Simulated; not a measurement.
# CH3, LC-ωPBE: a self-consistent calculation at fixed positions

Program: an electronic-structure code (development build), plane waves with its own PAW datasets. The system is an isolated atom, molecule or cluster in a periodic box.

## Input

Lengths are in Å, energies in eV and positions fractional. Keys for the starting density, mixing and convergence are left out.

```yaml
crystal:
  lattice:
    - [9.574366, 0.0, 0.0]
    - [0.0, 10.57572, 0.0]
    - [0.0, 0.0, 10.35657]
  atoms:
    - { symbol: C, position: [0.522874013, 0.513696385, 0.503457911], spin: 1.0 }
    - { symbol: H, position: [0.485073726, 0.428839198, 0.515474092] }
    - { symbol: H, position: [0.477125987, 0.557059357, 0.424355684] }
    - { symbol: H, position: [0.487573078, 0.571160802, 0.575644316] }
kpoints:
  mp_grid: { grid: [1, 1, 1], shift: [0, 0, 0] }
magnetization:
  spin_polarized: true
scf:
  occupations: { method: fermi_dirac }
hamiltonian:
  pseudopotentials: { kind: paw }
  xc: lc_wpbe
basis:
  ecutwfc: 420
```

## Result

- Free energy: -297.5562 eV per cell, -74.3891 eV per atom (its zero depends on the PAW datasets)
- Valence electrons: 7
- k-points at the start of the run: 1
- Spin: collinear
- Total spin moment of the cell: about 1.0 μB

Electrons near each atom are the smooth valence density's integral over a sphere (radii in Å: C 1.06, H 0.66). The spheres may overlap, only waves up to 11 Å⁻¹ are summed, and the values aren't ionic charges. The spin moments are the program's own, from other spheres that don't overlap.

| Atom | Electrons | Spin moment, μB |
|---|---|---|
| C 1 | 4.46 | 0.14 |
| H 2 | 1.03 | 0.00 |
| H 3 | 0.94 | 0.00 |
| H 4 | 0.97 | 0.00 |

Long-wave Fourier components of the smooth valence density, as its integral over the cell times exp(-iG·r), in electrons:

| h k l | d, Å | Re | Im |
|---|---|---|---|
| 0 1 0 | 10.576 | -6.47 | 0.66 |
| 0 0 1 | 10.357 | -6.50 | 0.17 |
| 1 0 0 | 9.574 | -6.59 | 0.32 |
| 0 1 1 | 7.399 | 6.01 | -0.71 |
| 0 1 -1 | 7.399 | 6.03 | -0.42 |
| 1 1 0 | 7.098 | 6.08 | -0.94 |
| 1 -1 0 | 7.098 | 6.11 | 0.31 |
| 1 0 1 | 7.030 | 6.09 | -0.48 |
| 1 0 -1 | 7.030 | 6.15 | -0.15 |
| 1 1 1 | 5.855 | -5.62 | 0.97 |
| 1 1 -1 | 5.855 | -5.69 | 0.71 |
| 1 -1 1 | 5.855 | -5.67 | -0.08 |
| 1 -1 -1 | 5.855 | -5.71 | -0.37 |
| 0 2 0 | 5.288 | 5.12 | -1.13 |

This state isn't known to be the ground state.
